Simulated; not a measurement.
# Cs2Cl6Au2, r2SCAN: a self-consistent calculation at fixed positions

Program: an electronic-structure code (development build), plane waves with its own PAW datasets. The cell is strained, with displaced atoms. It was generated, and needn't be a real material.

## Input

Lengths are in Å, energies in eV and positions fractional. Keys for the starting density, mixing and convergence are left out.

```yaml
crystal:
  lattice:
    - [-3.493269, 3.527547, 4.733787]
    - [3.556951, -3.569667, 4.809655]
    - [3.425074, 3.501472, -4.76399]
  atoms:
    - { symbol: Cs, position: [0.750697, 0.258109, 0.51411] }
    - { symbol: Cs, position: [0.268474, 0.764861, 0.521161] }
    - { symbol: Cl, position: [0.264169, 0.285341, 0.519155] }
    - { symbol: Cl, position: [0.253545, 0.741838, 0.991674] }
    - { symbol: Cl, position: [0.734522, 0.730682, 0.484619] }
    - { symbol: Cl, position: [0.719564, 0.243183, 0.991569] }
    - { symbol: Au, position: [0.516314, 0.508192, 0.014752] }
    - { symbol: Cl, position: [0.189322, 0.202449, 0.987064] }
    - { symbol: Cl, position: [0.80201, 0.78906, 0.997843] }
    - { symbol: Au, position: [0.027956, 0.000821, 0.008492] }
kpoints:
  mp_grid: { grid: [3, 3, 4], shift: [0.0, 0.5, 0.5] }
magnetization:
  spin_polarized: false
scf:
  occupations: { method: fermi_dirac }
  lower_state_search: "off"
hamiltonian:
  pseudopotentials: { kind: paw }
  xc: r2scan
basis:
  ecutwfc: 500
```

## Result

- Free energy: -44207.1079 eV per cell, -4420.7108 eV per atom (its zero depends on the PAW datasets)
- Energy extrapolated to zero smearing: -44207.0972 eV per cell
- Valence electrons: 98
- k-points at the start of the run: 18
- Spin: not polarised

Electrons near each atom are the smooth valence density's integral over a sphere (radii in Å: Cs 1.40, Cl 1.28, Au 1.40). The spheres may overlap, only waves up to 11 Å⁻¹ are summed, and the values aren't ionic charges.

| Atom | Electrons |
|---|---|
| Cs 1 | 6.71 |
| Cs 2 | 6.72 |
| Cl 3 | 6.30 |
| Cl 4 | 6.31 |
| Cl 5 | 6.35 |
| Cl 6 | 6.31 |
| Au 7 | 17.93 |
| Cl 8 | 7.18 |
| Cl 9 | 6.65 |
| Au 10 | 19.00 |

Long-wave Fourier components of the smooth valence density, as the integral over the cell of the density times exp(-iG·r), in electrons:

| h k l | d, Å | Re | Im |
|---|---|---|---|
| 0 1 -1 | 5.682 | 3.38 | 0.00 |
| 0 1 0 | 5.670 | 1.34 | 0.89 |
| 1 0 0 | 5.636 | 0.80 | -1.11 |
| 1 0 -1 | 5.599 | 2.49 | -1.88 |
| 1 -1 0 | 5.001 | 30.4 | -3.40 |
| 0 0 1 | 4.905 | 30.5 | 0.21 |
| 1 1 -1 | 4.771 | 31.6 | -2.23 |
| 1 -1 1 | 3.514 | 25.1 | -6.30 |
| 1 -1 -1 | 3.490 | 25.5 | -0.85 |
| 0 2 -1 | 3.479 | 26.1 | -0.95 |
| 2 0 -1 | 3.426 | 26.3 | -6.12 |
| 1 1 0 | 3.426 | 26.3 | -4.22 |
| 1 1 -2 | 3.415 | 26.1 | 0.81 |
| 1 -2 1 | 3.015 | 2.42 | -1.28 |

This state isn't known to be the ground state.
